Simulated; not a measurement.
# Cl6K2Ti, LDA: a self-consistent calculation at fixed positions

Program: an electronic-structure code (development build), plane waves with its own PAW datasets. The cell is a slab in vacuum. It was generated, and needn't be a real material.

## Input

Lengths are in Å, energies in eV and positions fractional. Keys for the starting density, mixing and convergence are left out.

```yaml
crystal:
  lattice:
    - [6.537487, 0.0, 0.0]
    - [3.365716, -5.84898, 0.0]
    - [0.0, 0.0, 19.87448674]
  atoms:
    - { symbol: Cl, position: [0.982076, 0.470131, 0.56332906] }
    - { symbol: Cl, position: [0.336194, 0.311892, 0.43063207] }
    - { symbol: Cl, position: [0.327464, 0.826614, 0.43234943] }
    - { symbol: Cl, position: [0.968383, 0.987874, 0.572316] }
    - { symbol: Cl, position: [0.418015, 0.012665, 0.57154163] }
    - { symbol: Cl, position: [0.843123, 0.321794, 0.427684] }
    - { symbol: K, position: [0.471199, 0.485575, 0.56562479] }
    - { symbol: K, position: [0.846175, 0.816553, 0.4334226] }
    - { symbol: Ti, position: [0.148497, 0.131414, 0.49602425] }
kpoints:
  mp_grid: { grid: [3, 3, 1], shift: [0.5, 0.5, 0.0] }
magnetization:
  spin_polarized: false
scf:
  occupations: { method: fermi_dirac }
  lower_state_search: "off"
hamiltonian:
  pseudopotentials: { kind: paw }
  xc: lda
efield:
  axis: 3
  dipole_correction: true
basis:
  ecutwfc: 420
```

## Result

- Free energy: -11722.3023 eV per cell, -1302.4780 eV per atom (its zero depends on the PAW datasets)
- Energy extrapolated to zero smearing: -11722.3022 eV per cell
- Valence electrons: 72
- k-points at the start of the run: 5
- Spin: not polarised

Electrons near each atom are the smooth valence density's integral over a sphere (radii in Å: Cl 1.28, K 1.40, Ti 1.40). The spheres may overlap, only waves up to 11 Å⁻¹ are summed, and the values aren't ionic charges.

| Atom | Electrons |
|---|---|
| Cl 1 | 6.22 |
| Cl 2 | 6.18 |
| Cl 3 | 6.26 |
| Cl 4 | 6.19 |
| Cl 5 | 6.28 |
| Cl 6 | 6.24 |
| K 7 | 7.80 |
| K 8 | 7.80 |
| Ti 9 | 11.45 |

Long-wave Fourier components of the smooth valence density, as its integral over the cell times exp(-iG·r), in electrons:

| h k l | d, Å | Re | Im |
|---|---|---|---|
| 0 0 1 | 19.875 | -65.5 | -0.42 |
| 0 0 2 | 9.937 | 48.0 | 0.73 |
| 0 0 3 | 6.625 | -24.9 | -0.89 |
| 0 1 0 | 5.849 | 6.35 | -8.18 |
| 1 1 0 | 5.747 | -1.21 | -9.43 |
| 1 0 0 | 5.666 | 6.97 | -9.76 |
| 0 1 1 | 5.611 | -5.45 | 7.44 |
| 0 1 -1 | 5.611 | -6.76 | 8.27 |
| 1 1 1 | 5.521 | 1.64 | 10.4 |
| 1 1 -1 | 5.521 | 0.96 | 8.09 |
| 1 0 1 | 5.449 | -5.71 | 8.43 |
| 1 0 -1 | 5.449 | -7.79 | 10.5 |
| 0 1 2 | 5.041 | 4.20 | -5.95 |
| 0 1 -2 | 5.041 | 6.79 | -8.15 |

This state isn't known to be the ground state.
